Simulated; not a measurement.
# PF6Ca2, PBE: a self-consistent calculation at fixed positions

Program: an electronic-structure code (development build), plane waves with its own PAW datasets. The cell is a known structure type with other elements put in, at an estimated volume. It was generated, and needn't be a real material.

## Input

Lengths are in Å, energies in eV and positions fractional. Keys for the starting density, mixing and convergence are left out.

```yaml
crystal:
  lattice:
    - [2.909139, 5.038772, 0.0]
    - [-2.909139, 5.038772, 0.0]
    - [0.0, 0.0, 4.571047]
  atoms:
    - { symbol: P, position: [0.0, 0.0, 0.0] }
    - { symbol: F, position: [0.136, 0.728, 0.2] }
    - { symbol: F, position: [0.136, 0.136, 0.2] }
    - { symbol: F, position: [0.728, 0.136, 0.2] }
    - { symbol: F, position: [0.864, 0.272, 0.8] }
    - { symbol: F, position: [0.272, 0.864, 0.8] }
    - { symbol: F, position: [0.864, 0.864, 0.8] }
    - { symbol: Ca, position: [0.33333, 0.33334, 0.69] }
    - { symbol: Ca, position: [0.66667, 0.66666, 0.31] }
kpoints:
  mp_grid: { grid: [4, 4, 4], shift: [0.0, 0.0, 0.5] }
magnetization:
  spin_polarized: false
scf:
  occupations: { method: fermi_dirac, width: 0.0329 }
  lower_state_search: "off"
hamiltonian:
  pseudopotentials: { kind: paw }
  xc: pbe
basis:
  ecutwfc: 420
```

## Result

- Free energy: -9240.2784 eV per cell, -1026.6976 eV per atom (its zero depends on the PAW datasets)
- Energy extrapolated to zero smearing: -9240.2687 eV per cell
- Valence electrons: 67
- k-points at the start of the run: 10
- Spin: not polarised

Electrons near each atom are the smooth valence density's integral over a sphere (radii in Å: P 1.39, F 0.96, Ca 1.40). The spheres may overlap, only waves up to 11 Å⁻¹ are summed, and the values aren't ionic charges.

| Atom | Electrons |
|---|---|
| P 1 | 10.03 |
| F 2 | 6.81 |
| F 3 | 6.81 |
| F 4 | 6.81 |
| F 5 | 6.81 |
| F 6 | 6.81 |
| F 7 | 6.81 |
| Ca 8 | 8.34 |
| Ca 9 | 8.34 |

Long-wave Fourier components of the smooth valence density, as its integral over the cell times exp(-iG·r), in electrons:

| h k l | d, Å | Re | Im |
|---|---|---|---|
| 0 1 0 | 5.039 | 10.4 | 0.00 |
| 1 1 0 | 5.039 | 10.4 | 0.00 |
| 1 0 0 | 5.039 | 10.4 | 0.00 |
| 0 0 1 | 4.571 | 8.94 | 0.00 |
| 0 1 1 | 3.385 | 12.4 | 0.00 |
| 0 1 -1 | 3.385 | 4.19 | 0.00 |
| 1 1 1 | 3.385 | 4.19 | 0.00 |
| 1 1 -1 | 3.385 | 12.4 | 0.00 |
| 1 0 1 | 3.385 | 12.4 | 0.00 |
| 1 0 -1 | 3.385 | 4.19 | 0.00 |
| 1 2 0 | 2.909 | 5.09 | 0.00 |
| 1 -1 0 | 2.909 | 5.09 | 0.00 |
| 2 1 0 | 2.909 | 5.09 | 0.00 |
| 0 2 0 | 2.519 | -15.8 | 0.00 |

This state isn't known to be the ground state.
